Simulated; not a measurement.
# O8Cu3LuBa2Cl2Ce2, PBE: a self-consistent calculation at fixed positions

Program: an electronic-structure code (development build), plane waves with its own PAW datasets. The cell is a stack of two films. It was generated, and needn't be a real material.

## Input

Lengths are in Å, energies in eV and positions fractional. Keys for the starting density, mixing and convergence are left out.

```yaml
crystal:
  lattice:
    - [4.276541, -0.062225, -0.106649]
    - [-0.062225, 4.054203, 0.098673]
    - [-0.517974, 0.479236, 19.200384]
  atoms:
    - { symbol: O, position: [0.543257, 0.963996, 0.342843] }
    - { symbol: O, position: [0.528994, 0.953397, 0.174815] }
    - { symbol: Cu, position: [0.549311, 0.937971, 0.463774] }
    - { symbol: Cu, position: [0.579499, 0.979221, 0.04231] }
    - { symbol: Lu, position: [0.068397, 0.498206, 0.540652] }
    - { symbol: Ba, position: [0.081669, 0.470288, 0.368672] }
    - { symbol: Ba, position: [0.00074, 0.501279, 0.140562] }
    - { symbol: Cu, position: [0.552915, 0.98241, 0.258986] }
    - { symbol: O, position: [0.55377, 0.464906, 0.477921] }
    - { symbol: O, position: [0.052729, 0.934491, 0.467102] }
    - { symbol: O, position: [0.535982, 0.492024, 0.039058] }
    - { symbol: O, position: [0.007589, 0.955339, 0.042802] }
    - { symbol: Cl, position: [0.942252, 0.223169, 0.661722] }
    - { symbol: Cl, position: [0.392755, 0.744102, 0.939852] }
    - { symbol: Ce, position: [0.910332, 0.178246, 0.868821] }
    - { symbol: Ce, position: [0.398248, 0.704335, 0.732473] }
    - { symbol: O, position: [0.928493, 0.758937, 0.796547] }
    - { symbol: O, position: [0.342558, 0.220375, 0.800932] }
kpoints:
  mp_grid: { grid: [4, 5, 1], shift: [0.5, 0.0, 0.0] }
magnetization:
  spin_polarized: false
scf:
  occupations: { method: fermi_dirac }
  lower_state_search: "off"
hamiltonian:
  pseudopotentials: { kind: paw }
  xc: pbe
basis:
  ecutwfc: 420
```

## Result

- Free energy: -66367.4138 eV per cell, -3687.0785 eV per atom (its zero depends on the PAW datasets)
- Energy extrapolated to zero smearing: -66367.0152 eV per cell
- Valence electrons: 188
- k-points at the start of the run: 10
- Spin: not polarised

Electrons near each atom are the smooth valence density's integral over a sphere (radii in Å: O 0.95, Cu 1.40, Lu 1.40, Ba 1.40, Cl 1.28, Ce 1.40). The spheres may overlap, only waves up to 11 Å⁻¹ are summed, and the values aren't ionic charges.

| Atom | Electrons |
|---|---|
| O 1 | 5.75 |
| O 2 | 5.70 |
| Cu 3 | 18.70 |
| Cu 4 | 18.86 |
| Lu 5 | 22.78 |
| Ba 6 | 7.37 |
| Ba 7 | 7.38 |
| Cu 8 | 20.45 |
| O 9 | 5.61 |
| O 10 | 5.63 |
| O 11 | 5.52 |
| O 12 | 5.54 |
| Cl 13 | 6.26 |
| Cl 14 | 6.25 |
| Ce 15 | 9.27 |
| Ce 16 | 9.30 |
| O 17 | 5.64 |
| O 18 | 5.64 |

Long-wave Fourier components of the smooth valence density, as its integral over the cell times exp(-iG·r), in electrons:

| h k l | d, Å | Re | Im |
|---|---|---|---|
| 0 0 1 | 19.165 | -13.3 | -11.9 |
| 0 0 2 | 9.582 | 29.0 | 1.86 |
| 0 0 3 | 6.388 | -22.0 | -16.9 |
| 0 0 4 | 4.791 | 42.5 | -21.5 |
| 1 0 0 | 4.271 | -24.0 | 6.34 |
| 1 0 -1 | 4.214 | -29.2 | -19.7 |
| 1 0 1 | 4.124 | -1.28 | 42.0 |
| 0 1 0 | 4.049 | 29.4 | 14.3 |
| 0 1 1 | 4.001 | 26.7 | -28.6 |
| 1 0 -2 | 3.977 | 6.51 | 10.7 |
| 0 1 -1 | 3.924 | 14.4 | 26.7 |
| 0 0 5 | 3.833 | -12.5 | -25.8 |
| 1 0 2 | 3.829 | 6.84 | -8.63 |
| 0 1 2 | 3.796 | -10.7 | 19.3 |

This state isn't known to be the ground state.
